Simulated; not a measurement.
# Cu2Al2Se4, a composed functional: a self-consistent calculation at fixed positions

Program: an electronic-structure code (development build), plane waves with its own PAW datasets. The cell is a known structure type with other elements put in, at an estimated volume. It was generated, and needn't be a real material.

## Input

Lengths are in Å, energies in eV and positions fractional. Keys for the starting density, mixing and convergence are left out.

```yaml
crystal:
  lattice:
    - [0.0, 5.564568, 0.0]
    - [5.564568, 0.0, 0.0]
    - [2.782284, 2.782284, -5.577072]
  atoms:
    - { symbol: Cu, position: [0.0, 0.0, 0.0] }
    - { symbol: Cu, position: [0.75, 0.25, 0.5] }
    - { symbol: Al, position: [0.5, 0.5, 0.0] }
    - { symbol: Al, position: [0.25, 0.75, 0.5] }
    - { symbol: Se, position: [0.375, 0.3912, 0.75] }
    - { symbol: Se, position: [0.6088, 0.125, 0.25] }
    - { symbol: Se, position: [0.875, 0.8588, 0.75] }
    - { symbol: Se, position: [0.1412, 0.625, 0.25] }
kpoints:
  mp_grid: { grid: [2, 2, 2], shift: [0, 0, 0] }
magnetization:
  spin_polarized: false
scf:
  occupations: { method: fermi_dirac }
hamiltonian:
  pseudopotentials: { kind: paw }
  xc: { preset: r2scan0, exx: 0.392 }
basis:
  ecutwfc: 500
```

## Result

The hybrid ran on the mesh above. Its free energy and density were then corrected to a 4×4×3 mesh, by adding the change that an r2SCAN run showed between the two meshes.

- Free energy: -36251.5595 eV per cell, -4531.4449 eV per atom (its zero depends on the PAW datasets)
- Valence electrons: 108
- k-points at the start of the run: 4
- Spin: not polarised

Electrons near each atom are the smooth valence density's integral over a sphere (radii in Å: Cu 1.40, Al 1.40, Se 1.40). The spheres may overlap, only waves up to 11 Å⁻¹ are summed, and the values aren't ionic charges.

| Atom | Electrons |
|---|---|
| Cu 1 | 18.50 |
| Cu 2 | 18.50 |
| Al 3 | 2.30 |
| Al 4 | 2.30 |
| Se 5 | 15.26 |
| Se 6 | 15.26 |
| Se 7 | 15.26 |
| Se 8 | 15.26 |

Long-wave Fourier components of the smooth valence density, as its integral over the cell times exp(-iG·r), in electrons:

| h k l | d, Å | Re | Im |
|---|---|---|---|
| 0 1 0 | 4.979 | 13.6 | -13.6 |
| 0 1 1 | 4.979 | 13.6 | 13.6 |
| 1 0 0 | 4.979 | 13.6 | 13.6 |
| 1 0 1 | 4.979 | 13.6 | -13.6 |
| 1 1 0 | 3.215 | 31.3 | 45.4 |
| 1 1 2 | 3.215 | 31.3 | -45.4 |
| 1 -1 1 | 3.215 | 31.3 | 45.4 |
| 1 -1 -1 | 3.215 | 31.3 | -45.4 |
| 0 1 2 | 3.091 | 16.1 | -16.1 |
| 0 1 -1 | 3.091 | 16.1 | 16.1 |
| 1 0 2 | 3.091 | 16.1 | 16.1 |
| 1 0 -1 | 3.091 | 16.1 | -16.1 |
| 0 0 2 | 2.788 | -12.6 | 0.00 |
| 0 2 1 | 2.782 | -12.0 | 0.00 |

This state isn't known to be the ground state.
